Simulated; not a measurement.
# Se4N4Cs4, a composed functional: a self-consistent calculation at fixed positions

Program: an electronic-structure code (development build), plane waves with its own PAW datasets. The cell is a known structure type with other elements put in, at an estimated volume. It was generated, and needn't be a real material.

## Input

Lengths are in Å, energies in eV and positions fractional. Keys for the starting density, mixing and convergence are left out.

```yaml
crystal:
  lattice:
    - [6.83684, 0.0, 0.0]
    - [0.0, 6.923504, 0.0]
    - [-1.268708, 0.0, 7.030046]
  atoms:
    - { symbol: Se, position: [0.0636, 0.3244, 0.3476] }
    - { symbol: Se, position: [0.9364, 0.8244, 0.1524] }
    - { symbol: Se, position: [0.9364, 0.6756, 0.6524] }
    - { symbol: Se, position: [0.0636, 0.1756, 0.8476] }
    - { symbol: "N", position: [0.4402, 0.7546, 0.4782] }
    - { symbol: "N", position: [0.5598, 0.2546, 0.0218] }
    - { symbol: "N", position: [0.5598, 0.2454, 0.5218] }
    - { symbol: "N", position: [0.4402, 0.7454, 0.9782] }
    - { symbol: Cs, position: [0.2911, 0.0472, 0.2151] }
    - { symbol: Cs, position: [0.7089, 0.5472, 0.2849] }
    - { symbol: Cs, position: [0.7089, 0.9528, 0.7849] }
    - { symbol: Cs, position: [0.2911, 0.4528, 0.7151] }
kpoints:
  mp_grid: { grid: [3, 3, 3], shift: [0.5, 0.5, 0.5] }
magnetization:
  spin_polarized: false
scf:
  occupations: { method: fermi_dirac }
  lower_state_search: "off"
hamiltonian:
  pseudopotentials: { kind: paw }
  xc:
    exchange: { pbe: { weight: 1.0, kappa: 1.083, mu: 0.1653 } }
    correlation: lda
basis:
  ecutwfc: 420
```

## Result

- Free energy: -46181.8949 eV per cell, -3848.4912 eV per atom (its zero depends on the PAW datasets)
- Energy extrapolated to zero smearing: -46181.4809 eV per cell
- Valence electrons: 120
- k-points at the start of the run: 10
- Spin: not polarised

Electrons near each atom are the smooth valence density's integral over a sphere (radii in Å: Se 1.40, N 1.02, Cs 1.40). The spheres may overlap, only waves up to 11 Å⁻¹ are summed, and the values aren't ionic charges.

| Atom | Electrons |
|---|---|
| Se 1 | 14.86 |
| Se 2 | 14.86 |
| Se 3 | 14.86 |
| Se 4 | 14.86 |
| N 5 | 4.26 |
| N 6 | 4.26 |
| N 7 | 4.26 |
| N 8 | 4.26 |
| Cs 9 | 6.77 |
| Cs 10 | 6.77 |
| Cs 11 | 6.77 |
| Cs 12 | 6.77 |

Long-wave Fourier components of the smooth valence density, as its integral over the cell times exp(-iG·r), in electrons:

| h k l | d, Å | Re | Im |
|---|---|---|---|
| 1 0 0 | 6.728 | 29.5 | 0.00 |
| 0 1 1 | 4.933 | 18.4 | 0.00 |
| 0 1 -1 | 4.933 | 18.4 | 0.00 |
| 1 1 0 | 4.825 | -18.8 | 0.00 |
| 1 -1 0 | 4.825 | 18.8 | 0.00 |
| 1 1 -1 | 4.238 | 22.2 | 0.00 |
| 1 -1 -1 | 4.238 | 22.2 | 0.00 |
| 1 1 1 | 3.761 | 2.76 | 0.00 |
| 1 -1 1 | 3.761 | 2.76 | 0.00 |
| 0 0 2 | 3.515 | -15.9 | 0.00 |
| 0 2 0 | 3.462 | -30.1 | 0.00 |
| 1 0 -2 | 3.371 | -36.5 | 0.00 |
| 2 0 0 | 3.364 | 30.3 | 0.00 |
| 0 1 2 | 3.134 | 32.2 | 0.00 |

This state isn't known to be the ground state.
